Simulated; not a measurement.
# Ca4La2Se6, PBE: a self-consistent calculation at fixed positions

Program: an electronic-structure code (development build), plane waves with its own PAW datasets. The cell is a known structure type with other elements put in, then strained and with its atoms displaced. It was generated, and needn't be a real material.

## Input

Lengths are in Å, energies in eV and positions fractional. Keys for the starting density, mixing and convergence are left out.

```yaml
crystal:
  lattice:
    - [7.294358, -0.187793, 0.029812]
    - [3.810024, -6.501169, 0.111256]
    - [2.435109, 0.046767, -7.14917]
  atoms:
    - { symbol: Ca, position: [0.014229, 0.971887, 0.984562] }
    - { symbol: Ca, position: [0.126733, 0.695737, 0.503847] }
    - { symbol: Ca, position: [0.842865, 0.31674, 0.481216] }
    - { symbol: La, position: [0.671757, 0.657464, 0.994661] }
    - { symbol: La, position: [0.362255, 0.321791, 0.993292] }
    - { symbol: Ca, position: [0.482114, 0.015177, 0.506627] }
    - { symbol: Se, position: [0.917131, 0.667853, 0.211757] }
    - { symbol: Se, position: [0.423762, 0.622735, 0.772996] }
    - { symbol: Se, position: [0.074385, 0.370327, 0.801551] }
    - { symbol: Se, position: [0.563713, 0.344675, 0.21686] }
    - { symbol: Se, position: [0.318783, 0.964545, 0.193392] }
    - { symbol: Se, position: [0.698857, 0.983497, 0.767452] }
kpoints:
  mp_grid: { grid: [3, 3, 3], shift: [0.0, 0.5, 0.0] }
magnetization:
  spin_polarized: false
scf:
  occupations: { method: fermi_dirac }
  lower_state_search: "off"
hamiltonian:
  pseudopotentials: { kind: paw }
  xc: pbe
basis:
  ecutwfc: 420
```

## Result

- Free energy: -52601.3433 eV per cell, -4383.4453 eV per atom (its zero depends on the PAW datasets)
- Energy extrapolated to zero smearing: -52601.2648 eV per cell
- Valence electrons: 158
- k-points at the start of the run: 14
- Spin: not polarised

Electrons near each atom are the smooth valence density's integral over a sphere (radii in Å: Ca 1.40, La 1.40, Se 1.40). The spheres may overlap, only waves up to 11 Å⁻¹ are summed, and the values aren't ionic charges.

| Atom | Electrons |
|---|---|
| Ca 1 | 8.41 |
| Ca 2 | 8.37 |
| Ca 3 | 8.32 |
| La 4 | 8.48 |
| La 5 | 8.44 |
| Ca 6 | 8.38 |
| Se 7 | 15.12 |
| Se 8 | 15.15 |
| Se 9 | 15.21 |
| Se 10 | 15.17 |
| Se 11 | 15.20 |
| Se 12 | 15.21 |

Long-wave Fourier components of the smooth valence density, as its integral over the cell times exp(-iG·r), in electrons:

| h k l | d, Å | Re | Im |
|---|---|---|---|
| 0 0 1 | 7.157 | 20.9 | 1.74 |
| 0 1 0 | 6.399 | -5.07 | 5.32 |
| 1 1 0 | 6.231 | -8.37 | 6.57 |
| 1 0 0 | 5.935 | -10.2 | 0.52 |
| 1 1 1 | 5.503 | -6.93 | -3.89 |
| 1 0 1 | 5.397 | -2.52 | -1.71 |
| 0 1 -1 | 4.843 | -4.00 | 3.71 |
| 0 1 1 | 4.700 | -2.08 | -1.26 |
| 1 1 -1 | 4.168 | 0.94 | 0.51 |
| 1 0 -1 | 4.032 | -2.17 | -3.89 |
| 1 2 0 | 3.727 | -9.72 | -2.01 |
| 2 1 1 | 3.591 | -3.31 | -1.73 |
| 0 0 2 | 3.578 | -28.7 | -2.39 |
| 1 0 2 | 3.550 | 10.5 | 4.62 |

This state isn't known to be the ground state.
